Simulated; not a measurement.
# Ge4F8, r2SCAN: a self-consistent calculation at fixed positions

Program: an electronic-structure code (development build), plane waves with its own PAW datasets. The cell is strained, with displaced atoms. It was generated, and needn't be a real material.

## Input

Lengths are in Å, energies in eV and positions fractional. Keys for the starting density, mixing and convergence are left out.

```yaml
crystal:
  lattice:
    - [4.798759, -0.03283, -0.004245]
    - [-0.036168, 5.12656, 0.017242]
    - [-0.007536, 0.027785, 8.401071]
  atoms:
    - { symbol: Ge, position: [0.207708, 0.983464, 0.139021] }
    - { symbol: Ge, position: [0.247113, 0.002804, 0.640786] }
    - { symbol: Ge, position: [0.721111, 0.493016, 0.873953] }
    - { symbol: Ge, position: [0.755129, 0.491758, 0.364844] }
    - { symbol: F, position: [0.964599, 0.062465, 0.968311] }
    - { symbol: F, position: [0.517738, 0.895615, 0.467636] }
    - { symbol: F, position: [0.506684, 0.410765, 0.024453] }
    - { symbol: F, position: [0.00436, 0.594277, 0.528782] }
    - { symbol: F, position: [0.036934, 0.257781, 0.288564] }
    - { symbol: F, position: [0.417661, 0.732804, 0.780313] }
    - { symbol: F, position: [0.578928, 0.257088, 0.706667] }
    - { symbol: F, position: [0.935957, 0.747294, 0.224232] }
kpoints:
  mp_grid: { grid: [4, 4, 2], shift: [0.0, 0.5, 0.5] }
magnetization:
  spin_polarized: false
scf:
  occupations: { method: fermi_dirac }
  lower_state_search: "off"
hamiltonian:
  pseudopotentials: { kind: paw }
  xc: r2scan
total_charge: 1
basis:
  ecutwfc: 500
```

## Result

- Free energy: -23693.5875 eV per cell, -1974.4656 eV per atom (its zero depends on the PAW datasets)
- Energy extrapolated to zero smearing: -23693.5010 eV per cell
- Valence electrons: 111
- k-points at the start of the run: 16
- Spin: not polarised

Electrons near each atom are the smooth valence density's integral over a sphere (radii in Å: Ge 1.40, F 0.96). The spheres may overlap, only waves up to 11 Å⁻¹ are summed, and the values aren't ionic charges.

| Atom | Electrons |
|---|---|
| Ge 1 | 12.82 |
| Ge 2 | 12.45 |
| Ge 3 | 13.35 |
| Ge 4 | 12.86 |
| F 5 | 6.69 |
| F 6 | 6.65 |
| F 7 | 6.79 |
| F 8 | 6.68 |
| F 9 | 6.72 |
| F 10 | 6.71 |
| F 11 | 6.70 |
| F 12 | 6.75 |

Long-wave Fourier components of the smooth valence density, as its integral over the cell times exp(-iG·r), in electrons:

| h k l | d, Å | Re | Im |
|---|---|---|---|
| 0 0 1 | 8.401 | -0.47 | -0.31 |
| 0 1 0 | 5.126 | -1.16 | 1.55 |
| 1 0 0 | 4.798 | 2.29 | 3.36 |
| 0 1 1 | 4.389 | 1.36 | -6.59 |
| 0 1 -1 | 4.363 | -0.73 | -6.55 |
| 0 0 2 | 4.200 | -4.86 | 1.13 |
| 1 0 -1 | 4.170 | -2.16 | 21.8 |
| 1 0 1 | 4.164 | 1.79 | -20.0 |
| 1 -1 0 | 3.528 | 1.33 | -39.1 |
| 1 1 0 | 3.479 | 9.57 | -37.4 |
| 0 1 2 | 3.260 | -0.33 | -31.8 |
| 1 -1 -1 | 3.259 | 20.4 | 5.67 |
| 1 -1 1 | 3.246 | 20.3 | -7.89 |
| 0 1 -2 | 3.239 | -1.95 | 32.7 |

This state isn't known to be the ground state.
